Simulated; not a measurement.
# Ga2Na6, PBE: a self-consistent calculation at fixed positions

Program: an electronic-structure code (development build), plane waves with its own PAW datasets. The cell is a known structure type with other elements put in, then strained and with its atoms displaced. It was generated, and needn't be a real material.

## Input

Lengths are in Å, energies in eV and positions fractional. Keys for the starting density, mixing and convergence are left out.

```yaml
crystal:
  lattice:
    - [5.11625, 0.014536, 0.067143]
    - [-2.545536, 4.350866, -0.054361]
    - [0.118529, -0.042378, 8.941026]
  atoms:
    - { symbol: Ga, position: [0.290124, 0.625876, 0.251539] }
    - { symbol: Ga, position: [0.570187, 0.318733, 0.751696] }
    - { symbol: Na, position: [0.071394, 0.044821, 0.266444] }
    - { symbol: Na, position: [0.06168, 0.000826, 0.741148] }
    - { symbol: Na, position: [0.384553, 0.643619, 0.582812] }
    - { symbol: Na, position: [0.710035, 0.351564, 0.073469] }
    - { symbol: Na, position: [0.28469, 0.6647, 0.915784] }
    - { symbol: Na, position: [0.739848, 0.36303, 0.416079] }
kpoints:
  mp_grid: { grid: [4, 4, 2], shift: [0.5, 0.0, 0.5] }
magnetization:
  spin_polarized: false
scf:
  occupations: { method: fermi_dirac, width: 0.09 }
  lower_state_search: "off"
hamiltonian:
  pseudopotentials: { kind: paw }
  xc: pbe
basis:
  ecutwfc: 420
```

## Result

- Free energy: -16482.5008 eV per cell, -2060.3126 eV per atom (its zero depends on the PAW datasets)
- Energy extrapolated to zero smearing: -16482.4312 eV per cell
- Valence electrons: 80
- k-points at the start of the run: 16
- Spin: not polarised

Electrons near each atom are the smooth valence density's integral over a sphere (radii in Å: Ga 1.40, Na 1.40). The spheres may overlap, only waves up to 11 Å⁻¹ are summed, and the values aren't ionic charges.

| Atom | Electrons |
|---|---|
| Ga 1 | 11.85 |
| Ga 2 | 11.89 |
| Na 3 | 8.41 |
| Na 4 | 8.49 |
| Na 5 | 8.37 |
| Na 6 | 8.32 |
| Na 7 | 8.35 |
| Na 8 | 8.34 |

Long-wave Fourier components of the smooth valence density, as its integral over the cell times exp(-iG·r), in electrons:

| h k l | d, Å | Re | Im |
|---|---|---|---|
| 0 0 1 | 8.938 | -1.12 | 0.49 |
| 0 0 2 | 4.469 | -20.8 | 1.77 |
| 1 0 0 | 4.423 | -8.39 | -9.57 |
| 1 -1 0 | 4.400 | -7.26 | -4.04 |
| 0 1 0 | 4.358 | -15.2 | -3.65 |
| 1 0 1 | 3.993 | -0.98 | -10.4 |
| 1 -1 1 | 3.991 | 4.61 | 4.04 |
| 1 0 -1 | 3.936 | 3.02 | 7.82 |
| 0 1 -1 | 3.932 | -3.48 | -3.45 |
| 1 -1 -1 | 3.905 | -14.3 | -9.16 |
| 0 1 1 | 3.902 | 3.14 | 3.48 |
| 1 -1 2 | 3.180 | -13.8 | 0.89 |
| 1 0 2 | 3.172 | -4.36 | 16.6 |
| 0 1 -2 | 3.135 | -11.1 | 3.05 |

This state isn't known to be the ground state.
